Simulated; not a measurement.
# Pb6Mg2Si2, a composed functional: a self-consistent calculation at fixed positions

Program: an electronic-structure code (development build), plane waves with its own PAW datasets. The cell is a known structure type with other elements put in, then strained and with its atoms displaced. It was generated, and needn't be a real material.

## Input

Lengths are in Å, energies in eV and positions fractional. Keys for the starting density, mixing and convergence are left out.

```yaml
crystal:
  lattice:
    - [3.199449, 5.211487, -0.113488]
    - [-3.146241, 5.180767, -0.096379]
    - [-0.033911, -3.57864, 5.5479]
  atoms:
    - { symbol: Pb, position: [0.551126, 0.974004, 0.734701] }
    - { symbol: Pb, position: [0.219878, 0.552344, 0.734128] }
    - { symbol: Pb, position: [0.986297, 0.170047, 0.714257] }
    - { symbol: Pb, position: [0.437271, 0.060932, 0.288235] }
    - { symbol: Pb, position: [0.799297, 0.431668, 0.286371] }
    - { symbol: Pb, position: [0.023547, 0.81089, 0.270199] }
    - { symbol: Mg, position: [0.376728, 0.368823, 0.080761] }
    - { symbol: Mg, position: [0.627555, 0.644071, 0.939156] }
    - { symbol: Si, position: [0.173227, 0.126509, 0.474049] }
    - { symbol: Si, position: [0.857331, 0.850154, 0.550115] }
kpoints:
  mp_grid: { grid: [4, 4, 4], shift: [0.5, 0.0, 0.0] }
magnetization:
  spin_polarized: false
scf:
  occupations: { method: fermi_dirac }
  lower_state_search: "off"
hamiltonian:
  pseudopotentials: { kind: paw }
  xc: { exchange: { b88: 0.9, rpw86: 0.1 }, correlation: pbe }
basis:
  ecutwfc: 420
```

## Result

- Free energy: -76830.8309 eV per cell, -7683.0831 eV per atom (its zero depends on the PAW datasets)
- Energy extrapolated to zero smearing: -76830.7683 eV per cell
- Valence electrons: 112
- k-points at the start of the run: 32
- Spin: not polarised

Electrons near each atom are the smooth valence density's integral over a sphere (radii in Å: Pb 1.40, Mg 1.40, Si 1.40). The spheres may overlap, only waves up to 11 Å⁻¹ are summed, and the values aren't ionic charges.

| Atom | Electrons |
|---|---|
| Pb 1 | 12.71 |
| Pb 2 | 12.69 |
| Pb 3 | 12.93 |
| Pb 4 | 12.60 |
| Pb 5 | 12.63 |
| Pb 6 | 12.83 |
| Mg 7 | 9.64 |
| Mg 8 | 9.54 |
| Si 9 | 5.54 |
| Si 10 | 5.15 |

Long-wave Fourier components of the smooth valence density, as its integral over the cell times exp(-iG·r), in electrons:

| h k l | d, Å | Re | Im |
|---|---|---|---|
| 0 0 1 | 5.474 | -0.99 | -0.27 |
| 1 0 0 | 5.123 | -2.65 | -1.88 |
| 0 1 0 | 5.097 | 2.23 | -2.06 |
| 1 1 -1 | 5.011 | 0.04 | 1.61 |
| 1 0 -1 | 4.590 | -18.7 | 0.92 |
| 0 1 -1 | 4.542 | -13.5 | 0.51 |
| 1 1 0 | 4.310 | -9.30 | 1.87 |
| 1 1 -2 | 3.287 | -9.79 | -0.71 |
| 0 1 1 | 3.240 | -12.8 | 4.12 |
| 1 0 1 | 3.236 | -8.77 | -0.39 |
| 1 -1 0 | 3.173 | 0.27 | -1.35 |
| 2 1 -1 | 3.051 | -6.50 | 0.19 |
| 1 2 -1 | 3.026 | -6.78 | -1.79 |
| 1 0 -2 | 2.845 | -0.22 | 3.96 |

This state isn't known to be the ground state.
